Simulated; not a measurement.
# Nd2Pd2P2, PBE +U: a self-consistent calculation at fixed positions

Program: an electronic-structure code (development build), plane waves with its own PAW datasets. The cell matches entry 8103183 of the Crystallography Open Database, at 0.967 times its volume per atom.

## Input

Lengths are in Å, energies in eV and positions fractional. Keys for the starting density, mixing and convergence are left out.

```yaml
crystal:
  lattice:
    - [4.15953578, 0.0, 0.0]
    - [-2.07976789, 3.60226084, 0.0]
    - [0.0, 0.0, 7.56845633]
  atoms:
    - { symbol: Nd, position: [0.0, 0.0, 0.5], spin: 3.0 }
    - { symbol: Nd, position: [0.0, 0.0, 0.0], spin: 3.0 }
    - { symbol: Pd, position: [0.6667, 0.3333, 0.75], spin: 1.0 }
    - { symbol: Pd, position: [0.3334, 0.6667, 0.25], spin: 1.0 }
    - { symbol: P, position: [0.3333, 0.6667, 0.75] }
    - { symbol: P, position: [0.6666, 0.3333, 0.25] }
kpoints:
  mp_grid: { grid: [5, 5, 3], shift: [0.0, 0.0, 0.5] }
magnetization:
  spin_polarized: true
scf:
  occupations: { method: fermi_dirac }
  lower_state_search: full
hamiltonian:
  pseudopotentials: { kind: paw }
  xc: pbe
  hubbard:
    projectors: all-electron-ortho-atomic
    sites:
      - { species: Nd, l: f, u_eff: 6.56 }
      - { species: Pd, l: d, u_eff: 2.92 }
total_charge: 1
basis:
  ecutwfc: 420
```

## Result

- Free energy: -30138.1914 eV per cell, -5023.0319 eV per atom (its zero depends on the PAW datasets)
- Energy extrapolated to zero smearing: -30138.1482 eV per cell
- Valence electrons: 73
- k-points at the start of the run: 38 (the crystal's symmetry wasn't imposed)
- Spin: collinear
- Total spin moment of the cell: about 0.0 μB

Electrons near each atom are the smooth valence density's integral over a sphere (radii in Å: Nd 1.40, Pd 1.40, P 1.39). The spheres may overlap, only waves up to 11 Å⁻¹ are summed, and the values aren't ionic charges. The spin moments are the program's own, from other spheres that don't overlap.

| Atom | Electrons | Spin moment, μB |
|---|---|---|
| Nd 1 | 11.38 | -3.01 |
| Nd 2 | 11.38 | 3.01 |
| Pd 3 | 17.59 | 0.00 |
| Pd 4 | 17.59 | 0.00 |
| P 5 | 4.76 | 0.00 |
| P 6 | 4.76 | 0.00 |

Long-wave Fourier components of the smooth valence density, as its integral over the cell times exp(-iG·r), in electrons:

| h k l | d, Å | Re | Im |
|---|---|---|---|
| 0 0 2 | 3.784 | -15.8 | 0.00 |
| 1 0 0 | 3.602 | 0.08 | 0.00 |
| 1 -1 0 | 3.602 | 0.08 | 0.00 |
| 0 1 0 | 3.602 | 0.09 | 0.00 |
| 1 0 1 | 3.253 | -17.8 | 0.01 |
| 1 0 -1 | 3.253 | 17.8 | -0.01 |
| 1 -1 1 | 3.253 | 17.8 | -0.01 |
| 1 -1 -1 | 3.253 | -17.8 | 0.01 |
| 0 1 1 | 3.253 | 17.8 | 0.00 |
| 0 1 -1 | 3.253 | -17.8 | 0.00 |
| 1 0 2 | 2.609 | 22.1 | 0.00 |
| 1 0 -2 | 2.609 | 22.1 | 0.00 |
| 1 -1 2 | 2.609 | 22.1 | 0.00 |
| 1 -1 -2 | 2.609 | 22.1 | 0.00 |

This state isn't known to be the ground state. An open f shell has many self-consistent states, and a run often ends in a higher one.
